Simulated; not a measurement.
# Ba2O6NH3, PBE: a self-consistent calculation at fixed positions

Program: an electronic-structure code (development build), plane waves with its own PAW datasets. The cell is strained, with displaced atoms. It was generated, and needn't be a real material.

## Input

Lengths are in Å, energies in eV and positions fractional. Keys for the starting density, mixing and convergence are left out.

```yaml
crystal:
  lattice:
    - [3.591683, 6.06158, -0.142614]
    - [-3.482463, 5.998521, -0.195903]
    - [0.02934, -0.107607, 3.750531]
  atoms:
    - { symbol: Ba, position: [0.333754, 0.335383, 0.998082] }
    - { symbol: Ba, position: [0.668412, 0.665114, 0.002627] }
    - { symbol: O, position: [0.181574, 0.99602, 0.006007] }
    - { symbol: O, position: [0.996907, 0.822497, 0.992904] }
    - { symbol: O, position: [0.817959, 0.183457, 0.996776] }
    - { symbol: "N", position: [0.002335, 0.001327, 0.004931] }
    - { symbol: O, position: [0.447076, 0.553584, 0.50158] }
    - { symbol: O, position: [0.552257, 0.002362, 0.496003] }
    - { symbol: O, position: [0.002227, 0.445734, 0.494606] }
    - { symbol: H, position: [0.31096, 0.693573, 0.504424] }
    - { symbol: H, position: [0.691508, 0.999114, 0.504232] }
    - { symbol: H, position: [0.999387, 0.307866, 0.497287] }
kpoints:
  mp_grid: { grid: [3, 3, 5], shift: [0.5, 0.0, 0.5] }
magnetization:
  spin_polarized: false
scf:
  occupations: { method: fermi_dirac }
  lower_state_search: "off"
hamiltonian:
  pseudopotentials: { kind: paw }
  xc: pbe
basis:
  ecutwfc: 420
```

## Result

- Free energy: -15739.0224 eV per cell, -1311.5852 eV per atom (its zero depends on the PAW datasets)
- Energy extrapolated to zero smearing: -15739.0224 eV per cell
- Valence electrons: 64
- k-points at the start of the run: 23
- Spin: not polarised

Electrons near each atom are the smooth valence density's integral over a sphere (radii in Å: Ba 1.40, O 0.95, N 1.02, H 0.66). The spheres may overlap, only waves up to 11 Å⁻¹ are summed, and the values aren't ionic charges.

| Atom | Electrons |
|---|---|
| Ba 1 | 7.38 |
| Ba 2 | 7.38 |
| O 3 | 5.98 |
| O 4 | 5.96 |
| O 5 | 5.88 |
| N 6 | 6.60 |
| O 7 | 5.81 |
| O 8 | 5.82 |
| O 9 | 5.81 |
| H 10 | 1.04 |
| H 11 | 1.06 |
| H 12 | 1.07 |

Long-wave Fourier components of the smooth valence density, as its integral over the cell times exp(-iG·r), in electrons:

| h k l | d, Å | Re | Im |
|---|---|---|---|
| 1 0 0 | 6.149 | 2.22 | 0.03 |
| 0 1 0 | 6.050 | 2.17 | -0.09 |
| 1 1 0 | 6.022 | 2.47 | 0.01 |
| 0 0 1 | 3.746 | 10.8 | -0.23 |
| 1 -1 0 | 3.536 | 6.71 | 2.81 |
| 2 1 0 | 3.520 | 6.64 | -3.02 |
| 1 2 0 | 3.464 | 6.75 | 2.94 |
| 1 1 -1 | 3.265 | 12.5 | -0.41 |
| 0 1 -1 | 3.247 | 11.9 | 0.24 |
| 1 0 -1 | 3.220 | 11.9 | 0.19 |
| 1 0 1 | 3.178 | 11.7 | 0.13 |
| 0 1 1 | 3.126 | 11.6 | -0.03 |
| 1 1 1 | 3.102 | 11.4 | 0.27 |
| 2 0 0 | 3.075 | 9.56 | 0.05 |

This state isn't known to be the ground state.
